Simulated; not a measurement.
# Gd2, PBE +U: a self-consistent calculation at fixed positions

Program: an electronic-structure code (development build), plane waves with its own PAW datasets. The cell matches entry 9008498 of the Crystallography Open Database, at 1.015 times its volume per atom.

## Input

Lengths are in Å, energies in eV and positions fractional. Keys for the starting density, mixing and convergence are left out.

```yaml
crystal:
  lattice:
    - [3.64653685, 0.0, 0.0]
    - [-1.82326843, 3.15799738, 0.0]
    - [0.0, 0.0, 5.82400871]
  atoms:
    - { symbol: Gd, position: [0.33333, 0.66667, 0.25] }
    - { symbol: Gd, position: [0.66666, 0.33333, 0.75] }
kpoints:
  mp_grid: { grid: [6, 6, 3], shift: [0.0, 0.0, 0.0] }
magnetization:
  spin_polarized: true
scf:
  occupations: { method: fermi_dirac }
hamiltonian:
  pseudopotentials: { kind: paw }
  xc: pbe
  hubbard:
    projectors: all-electron-ortho-atomic
    sites: [{ species: Gd, l: f, u: 7.91, j: 0.63 }]
basis:
  ecutwfc: 420
```

## Result

- Free energy: -18664.2669 eV per cell, -9332.1334 eV per atom (its zero depends on the PAW datasets)
- Energy extrapolated to zero smearing: -18664.2342 eV per cell
- Valence electrons: 36
- k-points at the start of the run: 56 (the crystal's symmetry wasn't imposed)
- Spin: collinear
- Total spin moment of the cell: about 15.6 μB

Electrons near each atom are the smooth valence density's integral over a sphere (radii in Å: Gd 1.40). The spheres may overlap, only waves up to 11 Å⁻¹ are summed, and the values aren't ionic charges. The spin moments are the program's own, from other spheres that don't overlap.

| Atom | Electrons | Spin moment, μB |
|---|---|---|
| Gd 1 | 15.69 | 7.47 |
| Gd 2 | 15.69 | 7.47 |

Long-wave Fourier components of the smooth valence density, as its integral over the cell times exp(-iG·r), in electrons:

| h k l | d, Å | Re | Im |
|---|---|---|---|
| 0 1 0 | 3.158 | -10.7 | 0.00 |
| 1 -1 0 | 3.158 | -10.7 | 0.00 |
| 1 0 0 | 3.158 | -10.7 | 0.00 |
| 0 0 2 | 2.912 | -20.1 | 0.00 |
| 0 1 1 | 2.776 | 16.7 | 0.00 |
| 0 1 -1 | 2.776 | -16.7 | 0.00 |
| 1 -1 1 | 2.776 | 16.7 | 0.00 |
| 1 -1 -1 | 2.776 | -16.7 | 0.00 |
| 1 0 1 | 2.776 | -16.7 | 0.00 |
| 1 0 -1 | 2.776 | 16.7 | 0.00 |
| 0 1 2 | 2.141 | 7.27 | 0.00 |
| 0 1 -2 | 2.141 | 7.27 | 0.00 |
| 1 -1 2 | 2.141 | 7.27 | 0.00 |
| 1 -1 -2 | 2.141 | 7.27 | 0.00 |

This state isn't known to be the ground state.
